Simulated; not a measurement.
# Pt3Sn2Rb2, PBE: a self-consistent calculation at fixed positions

Program: an electronic-structure code (development build), plane waves with its own PAW datasets. The cell is disordered. It was generated, and needn't be a real material.

## Input

Lengths are in Å, energies in eV and positions fractional. Keys for the starting density, mixing and convergence are left out.

```yaml
crystal:
  lattice:
    - [7.423612, -1.993961, 1.463109]
    - [-0.106433, 4.864363, -1.118922]
    - [0.180518, 0.768482, 5.729659]
  atoms:
    - { symbol: Pt, position: [0.976451, 0.388416, 0.690652] }
    - { symbol: Pt, position: [0.776419, 0.825803, 0.690106] }
    - { symbol: Pt, position: [0.211994, 0.469333, 0.006427] }
    - { symbol: Sn, position: [0.374052, 0.046277, 0.097623] }
    - { symbol: Sn, position: [0.041777, 0.88959, 0.956262] }
    - { symbol: Rb, position: [0.407689, 0.603851, 0.466045] }
    - { symbol: Rb, position: [0.779528, 0.261597, 0.233375] }
kpoints:
  mp_grid: { grid: [3, 4, 3], shift: [0.5, 0.5, 0.5] }
magnetization:
  spin_polarized: false
scf:
  occupations: { method: fermi_dirac }
  lower_state_search: "off"
hamiltonian:
  pseudopotentials: { kind: paw }
  xc: pbe
basis:
  ecutwfc: 420
```

## Result

- Free energy: -56150.1226 eV per cell, -8021.4461 eV per atom (its zero depends on the PAW datasets)
- Energy extrapolated to zero smearing: -56150.0421 eV per cell
- Valence electrons: 100
- k-points at the start of the run: 18
- Spin: not polarised

Electrons near each atom are the smooth valence density's integral over a sphere (radii in Å: Pt 1.40, Sn 1.40, Rb 1.40). The spheres may overlap, only waves up to 11 Å⁻¹ are summed, and the values aren't ionic charges.

| Atom | Electrons |
|---|---|
| Pt 1 | 16.82 |
| Pt 2 | 16.76 |
| Pt 3 | 16.90 |
| Sn 4 | 12.23 |
| Sn 5 | 12.27 |
| Rb 6 | 7.52 |
| Rb 7 | 7.53 |

Long-wave Fourier components of the smooth valence density, as its integral over the cell times exp(-iG·r), in electrons:

| h k l | d, Å | Re | Im |
|---|---|---|---|
| 1 0 0 | 7.342 | 21.3 | -6.15 |
| 0 0 1 | 5.684 | 18.9 | 16.5 |
| 1 0 1 | 4.891 | -8.09 | -2.57 |
| 0 1 0 | 4.742 | -5.56 | 2.14 |
| 1 -1 0 | 4.673 | -2.19 | 14.8 |
| 1 0 -1 | 4.181 | 19.4 | -45.3 |
| 1 -1 1 | 3.889 | -12.6 | -0.04 |
| 0 1 -1 | 3.714 | 18.1 | 1.52 |
| 2 0 0 | 3.671 | -5.88 | 13.4 |
| 0 1 1 | 3.572 | -3.38 | -8.67 |
| 1 1 0 | 3.530 | -13.2 | 7.27 |
| 2 -1 0 | 3.445 | -1.09 | 11.0 |
| 1 -1 -1 | 3.383 | 8.36 | -18.8 |
| 2 0 1 | 3.338 | -3.80 | -2.64 |

This state isn't known to be the ground state.
